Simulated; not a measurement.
# Zn2I6Sb, a composed functional: a self-consistent calculation at fixed positions

Program: an electronic-structure code (development build), plane waves with its own PAW datasets. The cell is a crystal's, with a point defect. It was generated, and needn't be a real material.

## Input

Lengths are in Å, energies in eV and positions fractional. Keys for the starting density, mixing and convergence are left out.

```yaml
crystal:
  lattice:
    - [3.700032, 6.331413, 0.132139]
    - [-3.869126, 6.42904, 0.237092]
    - [-0.04007, -4.05761, 6.776241]
  atoms:
    - { symbol: Zn, position: [0.161231, 0.11653, 0.461221] }
    - { symbol: Zn, position: [0.85134, 0.752763, 0.500936] }
    - { symbol: I, position: [0.367567, 0.070471, 0.207253] }
    - { symbol: I, position: [0.71292, 0.41808, 0.262938] }
    - { symbol: I, position: [0.044032, 0.775785, 0.283539] }
    - { symbol: I, position: [0.585431, 0.941389, 0.801455] }
    - { symbol: I, position: [0.274451, 0.603037, 0.750882] }
    - { symbol: I, position: [0.970248, 0.265341, 0.776283] }
    - { symbol: Sb, position: [0.075275, 0.965288, 0.013675] }
kpoints:
  mp_grid: { grid: [3, 3, 3], shift: [0.5, 0.0, 0.0] }
magnetization:
  spin_polarized: false
scf:
  occupations: { method: fermi_dirac }
  lower_state_search: "off"
hamiltonian:
  pseudopotentials: { kind: paw }
  xc: { exchange: { b88: 0.22, rpw86: 0.78 }, correlation: vwn5 }
total_charge: 1
basis:
  ecutwfc: 420
```

## Result

- Free energy: -59069.8583 eV per cell, -6563.3176 eV per atom (its zero depends on the PAW datasets)
- Energy extrapolated to zero smearing: -59069.8549 eV per cell
- Valence electrons: 140
- k-points at the start of the run: 14
- Spin: not polarised

Electrons near each atom are the smooth valence density's integral over a sphere (radii in Å: Zn 1.40, I 1.40, Sb 1.40). The spheres may overlap, only waves up to 11 Å⁻¹ are summed, and the values aren't ionic charges.

| Atom | Electrons |
|---|---|
| Zn 1 | 10.87 |
| Zn 2 | 10.87 |
| I 3 | 15.29 |
| I 4 | 15.01 |
| I 5 | 15.08 |
| I 6 | 15.03 |
| I 7 | 15.05 |
| I 8 | 15.03 |
| Sb 9 | 13.20 |

Long-wave Fourier components of the smooth valence density, as its integral over the cell times exp(-iG·r), in electrons:

| h k l | d, Å | Re | Im |
|---|---|---|---|
| 0 0 1 | 6.889 | -1.44 | -3.53 |
| 0 1 0 | 6.365 | 24.1 | 6.84 |
| 1 0 0 | 6.154 | 23.8 | -10.9 |
| 1 1 -1 | 5.993 | 16.3 | 1.30 |
| 1 1 0 | 5.566 | 1.92 | -12.0 |
| 1 0 -1 | 5.448 | -9.13 | -2.57 |
| 0 1 -1 | 5.421 | 12.1 | -0.57 |
| 0 1 1 | 4.171 | 10.3 | -9.90 |
| 1 0 1 | 4.040 | -5.48 | -7.90 |
| 1 1 -2 | 3.906 | -3.32 | -0.95 |
| 1 -1 0 | 3.783 | -0.11 | -17.9 |
| 1 2 -1 | 3.744 | 4.19 | 11.6 |
| 2 1 -1 | 3.665 | -28.6 | -6.81 |
| 1 1 1 | 3.561 | 6.86 | -7.46 |

This state isn't known to be the ground state.
